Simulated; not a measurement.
# SnAu2Cl5, a composed functional: a self-consistent calculation at fixed positions

Program: an electronic-structure code (development build), plane waves with its own PAW datasets. The cell is a crystal's, with a point defect. It was generated, and needn't be a real material.

## Input

Lengths are in Å, energies in eV and positions fractional. Keys for the starting density, mixing and convergence are left out.

```yaml
crystal:
  lattice:
    - [0.035079, 4.667722, 4.691741]
    - [4.688555, 0.021754, 4.705065]
    - [4.698012, 4.690503, 0.012298]
  atoms:
    - { symbol: Sn, position: [0.990341, 0.999752, 0.993236] }
    - { symbol: Au, position: [0.251489, 0.233369, 0.257101] }
    - { symbol: Au, position: [0.745772, 0.720987, 0.772446] }
    - { symbol: Cl, position: [0.751021, 0.260995, 0.23939] }
    - { symbol: Cl, position: [0.230465, 0.757145, 0.768019] }
    - { symbol: Cl, position: [0.755946, 0.24029, 0.769873] }
    - { symbol: Cl, position: [0.2459, 0.246376, 0.75814] }
    - { symbol: Cl, position: [0.774491, 0.765713, 0.225889] }
kpoints:
  mp_grid: { grid: [4, 4, 4], shift: [0.0, 0.5, 0.5] }
magnetization:
  spin_polarized: false
scf:
  occupations: { method: fermi_dirac }
  lower_state_search: "off"
hamiltonian:
  pseudopotentials: { kind: paw }
  xc: { exchange: { rpw86: 0.63, b88: 0.37 }, correlation: lyp }
basis:
  ecutwfc: 420
```

## Result

- Free energy: -37917.9751 eV per cell, -4739.7469 eV per atom (its zero depends on the PAW datasets)
- Energy extrapolated to zero smearing: -37917.9356 eV per cell
- Valence electrons: 87
- k-points at the start of the run: 32
- Spin: not polarised

Electrons near each atom are the smooth valence density's integral over a sphere (radii in Å: Sn 1.40, Au 1.40, Cl 1.28). The spheres may overlap, only waves up to 11 Å⁻¹ are summed, and the values aren't ionic charges.

| Atom | Electrons |
|---|---|
| Sn 1 | 13.00 |
| Au 2 | 17.51 |
| Au 3 | 17.51 |
| Cl 4 | 6.21 |
| Cl 5 | 6.33 |
| Cl 6 | 6.40 |
| Cl 7 | 6.21 |
| Cl 8 | 6.39 |

Long-wave Fourier components of the smooth valence density, as its integral over the cell times exp(-iG·r), in electrons:

| h k l | d, Å | Re | Im |
|---|---|---|---|
| 1 1 1 | 5.429 | 12.8 | 6.87 |
| 0 0 1 | 5.410 | 15.7 | 6.09 |
| 0 1 0 | 5.395 | 10.9 | -5.96 |
| 1 0 0 | 5.375 | 12.6 | 6.38 |
| 1 1 0 | 4.692 | -14.4 | -2.77 |
| 0 1 1 | 4.676 | -14.9 | -0.43 |
| 1 0 1 | 4.668 | -4.19 | 4.80 |
| 1 2 1 | 3.321 | 21.6 | 7.26 |
| 1 1 2 | 3.319 | 30.1 | 1.79 |
| 0 1 -1 | 3.310 | 29.4 | 5.16 |
| 2 1 1 | 3.309 | 30.0 | 5.03 |
| 1 0 -1 | 3.303 | 22.2 | 3.31 |
| 1 -1 0 | 3.288 | 29.7 | -3.51 |
| 2 2 1 | 2.834 | 4.65 | 4.48 |

This state isn't known to be the ground state.
